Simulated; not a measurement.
# AgS, PBE: a self-consistent calculation at fixed positions

Program: an electronic-structure code (development build), plane waves with its own PAW datasets. The cell is a known structure type with other elements put in, at an estimated volume. It was generated, and needn't be a real material.

## Input

Lengths are in Å, energies in eV and positions fractional. Keys for the starting density, mixing and convergence are left out.

```yaml
crystal:
  lattice:
    - [0.0, 2.717405, 2.717405]
    - [2.717405, 0.0, 2.717405]
    - [2.717405, 2.717405, 0.0]
  atoms:
    - { symbol: Ag, position: [0.0, 0.0, 0.0] }
    - { symbol: S, position: [0.25, 0.25, 0.25] }
kpoints:
  mp_grid: { grid: [6, 6, 6], shift: [0.0, 0.0, 0.0] }
magnetization:
  spin_polarized: false
scf:
  occupations: { method: fermi_dirac }
  lower_state_search: "off"
hamiltonian:
  pseudopotentials: { kind: paw }
  xc: pbe
basis:
  ecutwfc: 420
```

## Result

- Free energy: -8492.1441 eV per cell, -4246.0721 eV per atom (its zero depends on the PAW datasets)
- Energy extrapolated to zero smearing: -8492.1162 eV per cell
- Valence electrons: 25
- k-points at the start of the run: 16
- Spin: not polarised

Electrons near each atom are the smooth valence density's integral over a sphere (radii in Å: Ag 1.40, S 1.32). The spheres may overlap, only waves up to 11 Å⁻¹ are summed, and the values aren't ionic charges.

| Atom | Electrons |
|---|---|
| Ag 1 | 18.35 |
| S 2 | 5.51 |

Long-wave Fourier components of the smooth valence density, as its integral over the cell times exp(-iG·r), in electrons:

| h k l | d, Å | Re | Im |
|---|---|---|---|
| 0 0 1 | 3.138 | 13.0 | -2.79 |
| 0 1 0 | 3.138 | 13.0 | -2.79 |
| 1 0 0 | 3.138 | 13.0 | -2.79 |
| 1 1 1 | 3.138 | 13.0 | 2.79 |
| 0 1 1 | 2.717 | 9.50 | 0.00 |
| 1 0 1 | 2.717 | 9.50 | 0.00 |
| 1 1 0 | 2.717 | 9.50 | 0.00 |
| 0 1 -1 | 1.921 | 8.53 | 0.00 |
| 1 0 -1 | 1.921 | 8.53 | 0.00 |
| 1 1 2 | 1.921 | 8.53 | 0.00 |
| 1 2 1 | 1.921 | 8.53 | 0.00 |
| 1 -1 0 | 1.921 | 8.53 | 0.00 |
| 2 1 1 | 1.921 | 8.53 | 0.00 |
| 0 1 2 | 1.639 | 6.02 | 0.15 |

This state isn't known to be the ground state.
